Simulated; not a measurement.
# Sr3Na3As3, r2SCAN: a self-consistent calculation at fixed positions

Program: an electronic-structure code (development build), plane waves with its own PAW datasets. The cell is a crystal's, with a point defect. It was generated, and needn't be a real material.

## Input

Lengths are in Å, energies in eV and positions fractional. Keys for the starting density, mixing and convergence are left out.

```yaml
crystal:
  lattice:
    - [3.712693, 6.894891, -0.079574]
    - [-3.942115, 7.027348, -0.253984]
    - [0.102142, -0.112783, 4.531411]
  atoms:
    - { symbol: Sr, position: [0.614829, 0.405328, 0.501224] }
    - { symbol: Sr, position: [0.418958, 0.023479, 0.482207] }
    - { symbol: Sr, position: [0.003765, 0.587926, 0.56141] }
    - { symbol: Na, position: [0.965575, 0.03052, 0.559763] }
    - { symbol: As, position: [0.346762, 0.357683, 0.956245] }
    - { symbol: As, position: [0.6094, 0.710539, 0.952546] }
    - { symbol: As, position: [0.232255, 0.81127, 0.993544] }
    - { symbol: Na, position: [0.772283, 0.98607, 0.015084] }
    - { symbol: Na, position: [0.9855, 0.242044, 0.0068] }
kpoints:
  mp_grid: { grid: [3, 3, 4], shift: [0.5, 0.0, 0.5] }
magnetization:
  spin_polarized: false
scf:
  occupations: { method: fermi_dirac, width: 0.1018 }
  lower_state_search: "off"
hamiltonian:
  pseudopotentials: { kind: paw }
  xc: r2scan
basis:
  ecutwfc: 500
```

## Result

- Free energy: -29728.8150 eV per cell, -3303.2017 eV per atom (its zero depends on the PAW datasets)
- Energy extrapolated to zero smearing: -29728.7480 eV per cell
- Valence electrons: 102
- k-points at the start of the run: 18
- Spin: not polarised

Electrons near each atom are the smooth valence density's integral over a sphere (radii in Å: Sr 1.40, Na 1.40, As 1.40). The spheres may overlap, only waves up to 11 Å⁻¹ are summed, and the values aren't ionic charges.

| Atom | Electrons |
|---|---|
| Sr 1 | 8.05 |
| Sr 2 | 8.05 |
| Sr 3 | 8.03 |
| Na 4 | 8.50 |
| As 5 | 14.05 |
| As 6 | 14.08 |
| As 7 | 13.93 |
| Na 8 | 8.40 |
| Na 9 | 8.39 |

Long-wave Fourier components of the smooth valence density, as the integral over the cell of the density times exp(-iG·r), in electrons:

| h k l | d, Å | Re | Im |
|---|---|---|---|
| 1 1 0 | 6.952 | 6.90 | -2.13 |
| 0 1 0 | 6.793 | 4.27 | 4.74 |
| 1 0 0 | 6.611 | -4.73 | -4.42 |
| 0 0 1 | 4.524 | 25.0 | 11.2 |
| 1 2 0 | 4.021 | 21.1 | -2.24 |
| 2 1 0 | 3.908 | 16.7 | -1.97 |
| 0 1 -1 | 3.879 | 1.48 | 12.1 |
| 1 1 -1 | 3.877 | 3.07 | -2.10 |
| 1 -1 0 | 3.823 | 10.7 | 7.10 |
| 1 0 1 | 3.761 | -7.21 | -7.61 |
| 1 1 1 | 3.712 | 1.01 | -3.18 |
| 1 0 -1 | 3.707 | -8.63 | -8.53 |
| 0 1 1 | 3.661 | -2.94 | 5.13 |
| 2 2 0 | 3.476 | -2.27 | -6.76 |

This state isn't known to be the ground state.
